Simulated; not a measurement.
# Ni2SrSb2, PBE: a self-consistent calculation at fixed positions

Program: an electronic-structure code (development build), plane waves with its own PAW datasets. The cell is strained, with displaced atoms. It was generated, and needn't be a real material.

## Input

Lengths are in Å, energies in eV and positions fractional. Keys for the starting density, mixing and convergence are left out.

```yaml
crystal:
  lattice:
    - [-0.021048, 4.46524, -0.00808]
    - [4.386166, -0.021048, 0.008983]
    - [2.171707, 2.231856, -5.359499]
  atoms:
    - { symbol: Ni, position: [0.802744, 0.238032, 0.522383] }
    - { symbol: Ni, position: [0.18796, 0.755296, 0.515677] }
    - { symbol: Sr, position: [0.967665, 0.928658, 0.002391] }
    - { symbol: Sb, position: [0.373984, 0.422561, 0.249121] }
    - { symbol: Sb, position: [0.601308, 0.629461, 0.768601] }
kpoints:
  mp_grid: { grid: [5, 5, 4], shift: [0.5, 0.0, 0.0] }
magnetization:
  spin_polarized: false
scf:
  occupations: { method: fermi_dirac }
  lower_state_search: "off"
hamiltonian:
  pseudopotentials: { kind: paw }
  xc: pbe
basis:
  ecutwfc: 420
```

## Result

- Free energy: -28193.8532 eV per cell, -5638.7706 eV per atom (its zero depends on the PAW datasets)
- Energy extrapolated to zero smearing: -28193.8030 eV per cell
- Valence electrons: 76
- k-points at the start of the run: 51
- Spin: not polarised

Electrons near each atom are the smooth valence density's integral over a sphere (radii in Å: Ni 1.38, Sr 1.40, Sb 1.40). The spheres may overlap, only waves up to 11 Å⁻¹ are summed, and the values aren't ionic charges.

| Atom | Electrons |
|---|---|
| Ni 1 | 17.62 |
| Ni 2 | 17.61 |
| Sr 3 | 8.16 |
| Sb 4 | 13.39 |
| Sb 5 | 13.42 |

Long-wave Fourier components of the smooth valence density, as the integral over the cell of the density times exp(-iG·r), in electrons:

| h k l | d, Å | Re | Im |
|---|---|---|---|
| 0 0 1 | 5.360 | -23.6 | 3.72 |
| 1 0 1 | 4.127 | -20.7 | 1.90 |
| 1 0 0 | 4.117 | 0.46 | 0.31 |
| 0 1 0 | 4.065 | -9.92 | 5.60 |
| 0 1 1 | 4.054 | -9.29 | 5.86 |
| 1 -1 0 | 3.144 | -2.93 | 3.02 |
| 1 1 1 | 3.114 | -4.47 | 2.13 |
| 1 0 2 | 2.795 | 25.4 | -1.81 |
| 1 0 -1 | 2.785 | 5.39 | 0.94 |
| 0 1 -1 | 2.776 | 10.9 | 0.61 |
| 0 1 2 | 2.765 | 15.5 | -1.58 |
| 1 -1 1 | 2.718 | 29.2 | -3.29 |
| 1 -1 -1 | 2.705 | 27.6 | 2.10 |
| 1 1 0 | 2.693 | 31.0 | 3.37 |

This state isn't known to be the ground state. Spin polarisation was switched off, and a magnetic state may lie much lower.
